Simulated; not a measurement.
# O4Al2K2, PBE: a self-consistent calculation at fixed positions

Program: an electronic-structure code (development build), plane waves with its own PAW datasets. The cell is a known structure type with other elements put in, then strained and with its atoms displaced. It was generated, and needn't be a real material.

## Input

Lengths are in Å, energies in eV and positions fractional. Keys for the starting density, mixing and convergence are left out.

```yaml
crystal:
  lattice:
    - [0.130764, 3.86991, 3.919155]
    - [3.943537, 0.180922, 3.868997]
    - [4.038599, 3.914813, 0.08586]
  atoms:
    - { symbol: O, position: [0.117892, 0.133669, 0.127357] }
    - { symbol: O, position: [0.632014, 0.12032, 0.121599] }
    - { symbol: O, position: [0.134853, 0.122297, 0.643593] }
    - { symbol: O, position: [0.121151, 0.636811, 0.122368] }
    - { symbol: Al, position: [0.006023, 0.996238, 0.999344] }
    - { symbol: Al, position: [0.240464, 0.254523, 0.245981] }
    - { symbol: K, position: [0.510999, 0.496417, 0.495162] }
    - { symbol: K, position: [0.761589, 0.741227, 0.757464] }
kpoints:
  mp_grid: { grid: [4, 4, 4], shift: [0.5, 0.5, 0.0] }
magnetization:
  spin_polarized: false
scf:
  occupations: { method: fermi_dirac }
  lower_state_search: "off"
hamiltonian:
  pseudopotentials: { kind: paw }
  xc: pbe
basis:
  ecutwfc: 420
```

## Result

- Free energy: -6428.8485 eV per cell, -803.6061 eV per atom (its zero depends on the PAW datasets)
- Energy extrapolated to zero smearing: -6428.8485 eV per cell
- Valence electrons: 48
- k-points at the start of the run: 32
- Spin: not polarised

Electrons near each atom are the smooth valence density's integral over a sphere (radii in Å: O 0.95, Al 1.40, K 1.40). The spheres may overlap, only waves up to 11 Å⁻¹ are summed, and the values aren't ionic charges.

| Atom | Electrons |
|---|---|
| O 1 | 5.87 |
| O 2 | 5.89 |
| O 3 | 5.89 |
| O 4 | 5.97 |
| Al 5 | 6.52 |
| Al 6 | 5.23 |
| K 7 | 7.83 |
| K 8 | 7.83 |

Long-wave Fourier components of the smooth valence density, as the integral over the cell of the density times exp(-iG·r), in electrons:

| h k l | d, Å | Re | Im |
|---|---|---|---|
| 1 1 1 | 4.609 | 2.66 | 1.97 |
| 0 0 1 | 4.472 | 3.44 | -2.18 |
| 1 0 0 | 4.407 | 3.24 | -1.87 |
| 0 1 0 | 4.327 | 2.35 | -2.35 |
| 0 1 1 | 3.921 | 0.74 | 0.32 |
| 1 1 0 | 3.849 | 0.05 | -0.17 |
| 1 0 1 | 3.795 | 1.48 | 0.32 |
| 1 1 2 | 2.810 | 10.3 | 1.06 |
| 1 2 1 | 2.757 | 9.81 | 0.37 |
| 2 1 1 | 2.751 | 9.70 | -1.93 |
| 1 0 -1 | 2.736 | 9.76 | -0.25 |
| 0 1 -1 | 2.656 | 9.37 | 0.08 |
| 1 -1 0 | 2.651 | 9.26 | -0.99 |
| 1 2 2 | 2.406 | -7.61 | 10.5 |

This state isn't known to be the ground state.
